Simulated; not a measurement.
# Gd3Pd3Au3, PBE +U: a self-consistent calculation at fixed positions

Program: an electronic-structure code (development build), plane waves with its own PAW datasets. The cell is a known structure type with other elements put in, at an estimated volume. It was generated, and needn't be a real material.

## Input

Lengths are in Å, energies in eV and positions fractional. Keys for the starting density, mixing and convergence are left out.

```yaml
crystal:
  lattice:
    - [3.72913269, 6.45904263, 0.0]
    - [-3.72913269, 6.45904263, 0.0]
    - [0.0, 0.0, 3.853863]
  atoms:
    - { symbol: Gd, position: [0.59347, 0.40653, 0.0], spin: 7.0 }
    - { symbol: Gd, position: [0.40653, 0.0, 0.0], spin: 7.0 }
    - { symbol: Gd, position: [0.0, 0.59347, 0.0], spin: 7.0 }
    - { symbol: Pd, position: [0.0, 0.0, 0.0], spin: 1.0 }
    - { symbol: Pd, position: [0.6667, 0.6666, 0.5], spin: 1.0 }
    - { symbol: Pd, position: [0.3333, 0.3334, 0.5], spin: 1.0 }
    - { symbol: Au, position: [0.25365, 0.74635, 0.5] }
    - { symbol: Au, position: [0.74635, 0.0, 0.5] }
    - { symbol: Au, position: [0.0, 0.25365, 0.5] }
kpoints:
  mp_grid: { grid: [3, 3, 5], shift: [0.0, 0.0, 0.5] }
magnetization:
  spin_polarized: true
scf:
  occupations: { method: fermi_dirac }
hamiltonian:
  pseudopotentials: { kind: paw }
  xc: pbe
  hubbard:
    projectors: all-electron-ortho-atomic
    sites:
      - { species: Gd, l: f, u_eff: 7.31 }
      - { species: Pd, l: d, u_eff: 3.25 }
basis:
  ecutwfc: 420
```

## Result

- Free energy: -88367.3531 eV per cell, -9818.5948 eV per atom (its zero depends on the PAW datasets)
- Energy extrapolated to zero smearing: -88367.2889 eV per cell
- Valence electrons: 165
- k-points at the start of the run: 12
- Spin: collinear
- Total spin moment of the cell: about 21.6 μB

Electrons near each atom are the smooth valence density's integral over a sphere (radii in Å: Gd 1.40, Pd 1.40, Au 1.40). The spheres may overlap, only waves up to 11 Å⁻¹ are summed, and the values aren't ionic charges. The spin moments are the program's own, from other spheres that don't overlap.

| Atom | Electrons | Spin moment, μB |
|---|---|---|
| Gd 1 | 15.64 | 7.08 |
| Gd 2 | 15.64 | 7.08 |
| Gd 3 | 15.64 | 7.08 |
| Pd 4 | 17.54 | -0.02 |
| Pd 5 | 17.49 | -0.03 |
| Pd 6 | 17.49 | -0.03 |
| Au 7 | 17.89 | -0.02 |
| Au 8 | 17.89 | -0.02 |
| Au 9 | 17.89 | -0.02 |

Long-wave Fourier components of the smooth valence density, as its integral over the cell times exp(-iG·r), in electrons:

| h k l | d, Å | Re | Im |
|---|---|---|---|
| 0 1 0 | 6.459 | 5.87 | 0.00 |
| 1 0 0 | 6.459 | 5.88 | 0.00 |
| 1 1 0 | 6.459 | 5.88 | 0.00 |
| 0 0 1 | 3.854 | -18.7 | 0.00 |
| 1 2 0 | 3.729 | 10.6 | 3.53 |
| 1 -1 0 | 3.729 | 10.6 | 3.53 |
| 2 1 0 | 3.729 | 10.6 | -3.53 |
| 0 1 1 | 3.309 | 5.70 | 0.00 |
| 0 1 -1 | 3.309 | 5.70 | 0.00 |
| 1 0 1 | 3.309 | 5.69 | 0.00 |
| 1 0 -1 | 3.309 | 5.69 | 0.00 |
| 1 1 1 | 3.309 | 5.69 | 0.00 |
| 1 1 -1 | 3.309 | 5.69 | 0.00 |
| 0 2 0 | 3.229 | 7.07 | 0.00 |

This state isn't known to be the ground state.
